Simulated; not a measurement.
# PO3SAlH2, r2SCAN: a self-consistent calculation at fixed positions

Program: an electronic-structure code (development build), plane waves with its own PAW datasets. The system is an isolated atom, molecule or cluster in a periodic box.

## Input

Lengths are in Å, energies in eV and positions fractional. Keys for the starting density, mixing and convergence are left out.

```yaml
crystal:
  lattice:
    - [10.18449, 0.0, 0.0]
    - [0.0, 11.318733, 0.0]
    - [0.0, 0.0, 9.460825]
  atoms:
    - { symbol: P, position: [0.441553904, 0.616985686, 0.598195801] }
    - { symbol: O, position: [0.349956025, 0.503844541, 0.557794169] }
    - { symbol: O, position: [0.482466626, 0.653857105, 0.427380754] }
    - { symbol: S, position: [0.619102492, 0.605641075, 0.376344975] }
    - { symbol: O, position: [0.428118032, 0.388956815, 0.572968968] }
    - { symbol: Al, position: [0.541503797, 0.413011047, 0.416571978] }
    - { symbol: H, position: [0.34960356, 0.685429987, 0.623655025] }
    - { symbol: H, position: [0.65039644, 0.314570013, 0.399265572] }
kpoints:
  mp_grid: { grid: [1, 1, 1], shift: [0.0, 0.0, 0.0] }
magnetization:
  spin_polarized: false
scf:
  occupations: { method: gaussian, width: 0.1848 }
  lower_state_search: "off"
hamiltonian:
  pseudopotentials: { kind: paw }
  xc: r2scan
basis:
  ecutwfc: 500
```

## Result

- Free energy: -3936.2818 eV per cell, -492.0352 eV per atom (its zero depends on the PAW datasets)
- Energy extrapolated to zero smearing: -3936.2818 eV per cell
- Valence electrons: 34
- k-points at the start of the run: 1
- Spin: not polarised

Electrons near each atom are the smooth valence density's integral over a sphere (radii in Å: P 1.39, O 0.95, S 1.32, Al 1.40, H 0.66). The spheres may overlap, only waves up to 11 Å⁻¹ are summed, and the values aren't ionic charges.

| Atom | Electrons |
|---|---|
| P 1 | 6.24 |
| O 2 | 5.77 |
| O 3 | 5.96 |
| S 4 | 6.01 |
| O 5 | 5.59 |
| Al 6 | 2.30 |
| H 7 | 0.92 |
| H 8 | 0.68 |

Long-wave Fourier components of the smooth valence density, as its integral over the cell times exp(-iG·r), in electrons:

| h k l | d, Å | Re | Im |
|---|---|---|---|
| 0 1 0 | 11.319 | -24.6 | 6.41 |
| 1 0 0 | 10.184 | -26.3 | -4.97 |
| 0 0 1 | 9.461 | -27.0 | -0.24 |
| 1 1 0 | 7.571 | 18.1 | -0.72 |
| 1 -1 0 | 7.571 | 19.2 | 10.0 |
| 0 1 1 | 7.259 | 22.5 | -5.13 |
| 0 1 -1 | 7.259 | 16.8 | -3.75 |
| 1 0 1 | 6.931 | 28.0 | 5.54 |
| 1 0 -1 | 6.931 | 14.0 | 4.84 |
| 1 1 1 | 5.911 | -22.5 | 0.30 |
| 1 1 -1 | 5.911 | -6.69 | -2.12 |
| 1 -1 1 | 5.911 | -17.9 | -8.99 |
| 1 -1 -1 | 5.911 | -12.7 | -8.12 |
| 0 2 0 | 5.659 | 5.53 | -6.74 |

This state isn't known to be the ground state.
